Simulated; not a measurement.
# F6CdTi, PBE: a self-consistent calculation at fixed positions

Program: an electronic-structure code (development build), plane waves with its own PAW datasets. The cell is a slab in vacuum. It was generated, and needn't be a real material.

## Input

Lengths are in Å, energies in eV and positions fractional. Keys for the starting density, mixing and convergence are left out.

```yaml
crystal:
  lattice:
    - [5.52364, 0.0, 0.0]
    - [-2.660507, -5.016535, 0.0]
    - [0.0, 0.0, 12.849503]
  atoms:
    - { symbol: F, position: [0.119828, 0.47425, 0.28796] }
    - { symbol: F, position: [0.009578, 0.233571, 0.027835] }
    - { symbol: F, position: [0.636599, 0.360092, 0.169392] }
    - { symbol: F, position: [0.341186, 0.08236, 0.313471] }
    - { symbol: F, position: [0.751981, 0.990606, 0.224405] }
    - { symbol: F, position: [0.13782, 0.864965, 0.091499] }
    - { symbol: Cd, position: [0.731655, 0.269514, 0.303387] }
    - { symbol: Ti, position: [0.382203, 0.6206, 0.128465] }
kpoints:
  mp_grid: { grid: [4, 4, 1], shift: [0.5, 0.0, 0.0] }
magnetization:
  spin_polarized: false
scf:
  occupations: { method: fermi_dirac }
  lower_state_search: "off"
hamiltonian:
  pseudopotentials: { kind: paw }
  xc: pbe
basis:
  ecutwfc: 420
```

## Result

- Free energy: -15598.3096 eV per cell, -1949.7887 eV per atom (its zero depends on the PAW datasets)
- Energy extrapolated to zero smearing: -15598.2215 eV per cell
- Valence electrons: 74
- k-points at the start of the run: 8
- Spin: not polarised

Electrons near each atom are the smooth valence density's integral over a sphere (radii in Å: F 0.96, Cd 1.40, Ti 1.40). The spheres may overlap, only waves up to 11 Å⁻¹ are summed, and the values aren't ionic charges.

| Atom | Electrons |
|---|---|
| F 1 | 6.67 |
| F 2 | 6.48 |
| F 3 | 6.66 |
| F 4 | 6.66 |
| F 5 | 6.67 |
| F 6 | 6.48 |
| Cd 7 | 19.49 |
| Ti 8 | 9.88 |

Long-wave Fourier components of the smooth valence density, as the integral over the cell of the density times exp(-iG·r), in electrons:

| h k l | d, Å | Re | Im |
|---|---|---|---|
| 0 0 1 | 12.850 | 14.3 | -57.6 |
| 0 0 2 | 6.425 | -26.1 | -7.24 |
| 0 1 0 | 5.016 | -2.02 | -21.0 |
| 1 0 0 | 4.880 | -0.74 | 6.39 |
| 1 -1 0 | 4.797 | -20.3 | 3.58 |
| 0 1 1 | 4.673 | -18.6 | 8.69 |
| 0 1 -1 | 4.673 | 16.1 | 3.99 |
| 1 0 1 | 4.562 | 13.8 | -1.99 |
| 1 0 -1 | 4.562 | -5.22 | -12.7 |
| 1 -1 1 | 4.494 | 6.47 | 26.6 |
| 1 -1 -1 | 4.494 | 6.27 | -11.9 |
| 0 0 3 | 4.283 | 12.2 | 6.51 |
| 0 1 2 | 3.954 | 17.9 | 16.3 |
| 0 1 -2 | 3.954 | -14.2 | 9.52 |

This state isn't known to be the ground state.
